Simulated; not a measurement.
# Ca2B2O7, r2SCAN: a self-consistent calculation at fixed positions

Program: an electronic-structure code (development build), plane waves with its own PAW datasets. The cell is a slab in vacuum. It was generated, and needn't be a real material.

## Input

Lengths are in Å, energies in eV and positions fractional. Keys for the starting density, mixing and convergence are left out.

```yaml
crystal:
  lattice:
    - [5.527907, 0.0, 0.0]
    - [-0.868941, -7.5693, 0.0]
    - [0.0, 0.0, 19.72957938]
  atoms:
    - { symbol: Ca, position: [0.307797, 0.652531, 0.4460949] }
    - { symbol: Ca, position: [0.591403, 0.989353, 0.54317166] }
    - { symbol: B, position: [0.198529, 0.168707, 0.43555944] }
    - { symbol: B, position: [0.630205, 0.440169, 0.55886598] }
    - { symbol: O, position: [0.821355, 0.598969, 0.5691748] }
    - { symbol: O, position: [0.273815, 0.148072, 0.50880459] }
    - { symbol: O, position: [0.567456, 0.468793, 0.47606088] }
    - { symbol: O, position: [0.257913, 0.778706, 0.54443867] }
    - { symbol: O, position: [0.769343, 0.238341, 0.56157272] }
    - { symbol: O, position: [0.596793, 0.831712, 0.43568232] }
    - { symbol: O, position: [0.069567, 0.345931, 0.4308252] }
kpoints:
  mp_grid: { grid: [4, 3, 1], shift: [0.5, 0.5, 0.0] }
magnetization:
  spin_polarized: false
scf:
  occupations: { method: gaussian, width: 0.0106 }
  lower_state_search: "off"
hamiltonian:
  pseudopotentials: { kind: paw }
  xc: r2scan
efield:
  axis: 3
  dipole_correction: true
basis:
  ecutwfc: 500
```

## Result

- Free energy: -7922.6268 eV per cell, -720.2388 eV per atom (its zero depends on the PAW datasets)
- Energy extrapolated to zero smearing: -7922.6267 eV per cell
- Valence electrons: 68
- k-points at the start of the run: 6
- Spin: not polarised

Electrons near each atom are the smooth valence density's integral over a sphere (radii in Å: Ca 1.40, B 1.15, O 0.95). The spheres may overlap, only waves up to 11 Å⁻¹ are summed, and the values aren't ionic charges.

| Atom | Electrons |
|---|---|
| Ca 1 | 8.82 |
| Ca 2 | 8.58 |
| B 3 | 2.86 |
| B 4 | 2.86 |
| O 5 | 5.46 |
| O 6 | 5.55 |
| O 7 | 5.44 |
| O 8 | 5.37 |
| O 9 | 5.48 |
| O 10 | 5.46 |
| O 11 | 5.46 |

Long-wave Fourier components of the smooth valence density, as its integral over the cell times exp(-iG·r), in electrons:

| h k l | d, Å | Re | Im |
|---|---|---|---|
| 0 0 1 | 19.730 | -63.6 | 0.30 |
| 0 0 2 | 9.865 | 51.4 | -0.74 |
| 0 1 0 | 7.569 | -3.40 | 2.43 |
| 0 1 1 | 7.067 | 3.72 | 0.20 |
| 0 1 -1 | 7.067 | 1.96 | -4.58 |
| 0 0 3 | 6.577 | -34.2 | 1.40 |
| 0 1 2 | 6.005 | -3.01 | -3.28 |
| 0 1 -2 | 6.005 | 0.36 | 6.20 |
| 1 0 0 | 5.492 | -12.8 | -0.79 |
| 1 0 1 | 5.291 | 6.11 | 1.38 |
| 1 0 -1 | 5.291 | 18.9 | 1.06 |
| 0 1 3 | 4.965 | 1.63 | 6.67 |
| 0 1 -3 | 4.965 | -3.03 | -7.22 |
| 0 0 4 | 4.932 | 15.7 | -2.19 |

This state isn't known to be the ground state.
